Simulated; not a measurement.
# Mg3Pt2Si2, PBE: a self-consistent calculation at fixed positions

Program: an electronic-structure code (development build), plane waves with its own PAW datasets. The cell is a crystal's, with a point defect. It was generated, and needn't be a real material.

## Input

Lengths are in Å, energies in eV and positions fractional. Keys for the starting density, mixing and convergence are left out.

```yaml
crystal:
  lattice:
    - [1.989974, 3.520698, -0.119207]
    - [-2.124526, 3.598382, -0.057296]
    - [-0.124317, -0.204623, 8.532604]
  atoms:
    - { symbol: Mg, position: [0.328675, 0.317403, 0.590419] }
    - { symbol: Mg, position: [0.334164, 0.33035, 0.91455] }
    - { symbol: Mg, position: [0.690483, 0.662, 0.418724] }
    - { symbol: Pt, position: [0.325323, 0.349369, 0.249735] }
    - { symbol: Pt, position: [0.665888, 0.660269, 0.749569] }
    - { symbol: Si, position: [0.024896, 0.978523, 0.255345] }
    - { symbol: Si, position: [0.023831, 0.996614, 0.750604] }
kpoints:
  mp_grid: { grid: [5, 5, 2], shift: [0.5, 0.5, 0.5] }
magnetization:
  spin_polarized: false
scf:
  occupations: { method: fermi_dirac, width: 0.1126 }
  lower_state_search: "off"
hamiltonian:
  pseudopotentials: { kind: paw }
  xc: pbe
basis:
  ecutwfc: 420
```

## Result

- Free energy: -32092.2990 eV per cell, -4584.6141 eV per atom (its zero depends on the PAW datasets)
- Energy extrapolated to zero smearing: -32092.2600 eV per cell
- Valence electrons: 74
- k-points at the start of the run: 25
- Spin: not polarised

Electrons near each atom are the smooth valence density's integral over a sphere (radii in Å: Mg 1.40, Pt 1.40, Si 1.40). The spheres may overlap, only waves up to 11 Å⁻¹ are summed, and the values aren't ionic charges.

| Atom | Electrons |
|---|---|
| Mg 1 | 9.29 |
| Mg 2 | 9.09 |
| Mg 3 | 9.22 |
| Pt 4 | 17.24 |
| Pt 5 | 17.41 |
| Si 6 | 3.66 |
| Si 7 | 3.90 |

Long-wave Fourier components of the smooth valence density, as its integral over the cell times exp(-iG·r), in electrons:

| h k l | d, Å | Re | Im |
|---|---|---|---|
| 0 0 1 | 8.522 | -8.14 | 5.27 |
| 0 0 2 | 4.261 | -20.5 | 6.69 |
| 0 1 0 | 3.620 | -21.8 | -6.45 |
| 1 1 0 | 3.554 | -21.4 | 6.19 |
| 1 0 0 | 3.500 | -19.0 | -6.94 |
| 1 1 -1 | 3.340 | -7.61 | 7.93 |
| 0 1 1 | 3.334 | -6.60 | -6.29 |
| 0 1 -1 | 3.329 | 12.3 | -4.47 |
| 1 0 -1 | 3.297 | 12.6 | -2.96 |
| 1 1 1 | 3.224 | 15.8 | 3.38 |
| 1 0 1 | 3.181 | -8.00 | -8.85 |
| 0 0 3 | 2.841 | 0.58 | 6.70 |
| 1 1 -2 | 2.799 | -2.36 | 5.02 |
| 1 0 -2 | 2.775 | 9.31 | 0.64 |

This state isn't known to be the ground state.
